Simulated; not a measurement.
# Ga2Zr2F12, PBE: a self-consistent calculation at fixed positions

Program: an electronic-structure code (development build), plane waves with its own PAW datasets. The cell is disordered. It was generated, and needn't be a real material.

## Input

Lengths are in Å, energies in eV and positions fractional. Keys for the starting density, mixing and convergence are left out.

```yaml
crystal:
  lattice:
    - [5.693259, -0.144478, -0.284004]
    - [-0.346503, 6.184527, 0.364101]
    - [0.65969, -0.448826, 6.600884]
  atoms:
    - { symbol: Ga, position: [0.548066, 0.433595, 0.903124] }
    - { symbol: Ga, position: [0.872407, 0.970634, 0.00452] }
    - { symbol: Zr, position: [0.342874, 0.944574, 0.280814] }
    - { symbol: Zr, position: [0.049956, 0.471867, 0.592645] }
    - { symbol: F, position: [0.661445, 0.732058, 0.612195] }
    - { symbol: F, position: [0.727103, 0.262229, 0.325667] }
    - { symbol: F, position: [0.694643, 0.654094, 0.185353] }
    - { symbol: F, position: [0.50871, 0.81898, 0.863919] }
    - { symbol: F, position: [0.363758, 0.081075, 0.804985] }
    - { symbol: F, position: [0.820651, 0.877614, 0.380039] }
    - { symbol: F, position: [0.891477, 0.026902, 0.640757] }
    - { symbol: F, position: [0.515623, 0.53276, 0.418128] }
    - { symbol: F, position: [0.93221, 0.492641, 0.047267] }
    - { symbol: F, position: [0.218428, 0.659827, 0.956295] }
    - { symbol: F, position: [0.617491, 0.204944, 0.60722] }
    - { symbol: F, position: [0.162236, 0.279394, 0.02766] }
kpoints:
  mp_grid: { grid: [3, 3, 3], shift: [0.5, 0.0, 0.5] }
magnetization:
  spin_polarized: false
scf:
  occupations: { method: fermi_dirac }
  lower_state_search: "off"
hamiltonian:
  pseudopotentials: { kind: paw }
  xc: pbe
basis:
  ecutwfc: 420
```

## Result

- Free energy: -25608.4087 eV per cell, -1600.5255 eV per atom (its zero depends on the PAW datasets)
- Energy extrapolated to zero smearing: -25608.1132 eV per cell
- Valence electrons: 134
- k-points at the start of the run: 14
- Spin: not polarised

Electrons near each atom are the smooth valence density's integral over a sphere (radii in Å: Ga 1.40, Zr 1.40, F 0.96). The spheres may overlap, only waves up to 11 Å⁻¹ are summed, and the values aren't ionic charges.

| Atom | Electrons |
|---|---|
| Ga 1 | 11.40 |
| Ga 2 | 11.41 |
| Zr 3 | 9.33 |
| Zr 4 | 9.33 |
| F 5 | 6.54 |
| F 6 | 6.55 |
| F 7 | 6.57 |
| F 8 | 6.56 |
| F 9 | 6.55 |
| F 10 | 6.54 |
| F 11 | 6.54 |
| F 12 | 6.53 |
| F 13 | 6.54 |
| F 14 | 6.58 |
| F 15 | 6.54 |
| F 16 | 6.57 |

Long-wave Fourier components of the smooth valence density, as its integral over the cell times exp(-iG·r), in electrons:

| h k l | d, Å | Re | Im |
|---|---|---|---|
| 0 0 1 | 6.640 | 11.7 | 5.91 |
| 0 1 0 | 6.183 | -0.71 | 4.41 |
| 1 0 0 | 5.675 | -9.57 | 20.6 |
| 0 1 -1 | 4.548 | -8.38 | 1.87 |
| 0 1 1 | 4.502 | 2.33 | 1.65 |
| 1 0 1 | 4.425 | 9.15 | -17.0 |
| 1 -1 0 | 4.366 | 9.19 | 6.01 |
| 1 0 -1 | 4.211 | -0.87 | -6.26 |
| 1 1 0 | 4.017 | 1.26 | -0.64 |
| 1 -1 1 | 3.727 | 0.32 | -1.23 |
| 1 -1 -1 | 3.573 | 10.1 | 0.35 |
| 1 1 1 | 3.482 | -8.23 | -4.67 |
| 1 1 -1 | 3.394 | 7.05 | -1.78 |
| 0 0 2 | 3.320 | 16.1 | 6.20 |

This state isn't known to be the ground state.
